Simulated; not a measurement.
# Cs2NbCl6, PBEsol: a self-consistent calculation at fixed positions

Program: an electronic-structure code (development build), plane waves with its own PAW datasets. The cell is a known structure type with other elements put in, at an estimated volume. It was generated, and needn't be a real material.

## Input

Lengths are in Å, energies in eV and positions fractional. Keys for the starting density, mixing and convergence are left out.

```yaml
crystal:
  lattice:
    - [0.0, 5.09614, 5.09614]
    - [5.09614, 0.0, 5.09614]
    - [5.09614, 5.09614, 0.0]
  atoms:
    - { symbol: Cs, position: [0.25, 0.25, 0.25] }
    - { symbol: Cs, position: [0.75, 0.75, 0.75] }
    - { symbol: Nb, position: [0.0, 0.0, 0.0] }
    - { symbol: Cl, position: [0.2306, 0.7694, 0.2306] }
    - { symbol: Cl, position: [0.2306, 0.7694, 0.7694] }
    - { symbol: Cl, position: [0.7694, 0.2306, 0.7694] }
    - { symbol: Cl, position: [0.7694, 0.2306, 0.2306] }
    - { symbol: Cl, position: [0.2306, 0.2306, 0.7694] }
    - { symbol: Cl, position: [0.7694, 0.7694, 0.2306] }
kpoints:
  mp_grid: { grid: [3, 3, 3], shift: [0.0, 0.0, 0.0] }
magnetization:
  spin_polarized: false
scf:
  occupations: { method: fermi_dirac, width: 0.042 }
  lower_state_search: "off"
hamiltonian:
  pseudopotentials: { kind: paw }
  xc: pbesol
basis:
  ecutwfc: 420
```

## Result

- Free energy: -22046.8333 eV per cell, -2449.6481 eV per atom (its zero depends on the PAW datasets)
- Energy extrapolated to zero smearing: -22046.8035 eV per cell
- Valence electrons: 73
- k-points at the start of the run: 4
- Spin: not polarised

Electrons near each atom are the smooth valence density's integral over a sphere (radii in Å: Cs 1.40, Nb 1.40, Cl 1.28). The spheres may overlap, only waves up to 11 Å⁻¹ are summed, and the values aren't ionic charges.

| Atom | Electrons |
|---|---|
| Cs 1 | 6.68 |
| Cs 2 | 6.68 |
| Nb 3 | 11.57 |
| Cl 4 | 6.26 |
| Cl 5 | 6.26 |
| Cl 6 | 6.26 |
| Cl 7 | 6.26 |
| Cl 8 | 6.26 |
| Cl 9 | 6.26 |

Long-wave Fourier components of the smooth valence density, as its integral over the cell times exp(-iG·r), in electrons:

| h k l | d, Å | Re | Im |
|---|---|---|---|
| 0 0 1 | 5.885 | 14.8 | 0.00 |
| 0 1 0 | 5.885 | 14.8 | 0.00 |
| 1 0 0 | 5.885 | 14.8 | 0.00 |
| 1 1 1 | 5.885 | 14.8 | 0.00 |
| 0 1 1 | 5.096 | 9.61 | 0.00 |
| 1 0 1 | 5.096 | 9.61 | 0.00 |
| 1 1 0 | 5.096 | 9.61 | 0.00 |
| 0 1 -1 | 3.603 | 7.89 | 0.00 |
| 1 0 -1 | 3.603 | 7.89 | 0.00 |
| 1 1 2 | 3.603 | 7.89 | 0.00 |
| 1 2 1 | 3.603 | 7.89 | 0.00 |
| 1 -1 0 | 3.603 | 7.89 | 0.00 |
| 2 1 1 | 3.603 | 7.89 | 0.00 |
| 0 1 2 | 3.073 | 5.98 | 0.00 |

This state isn't known to be the ground state.
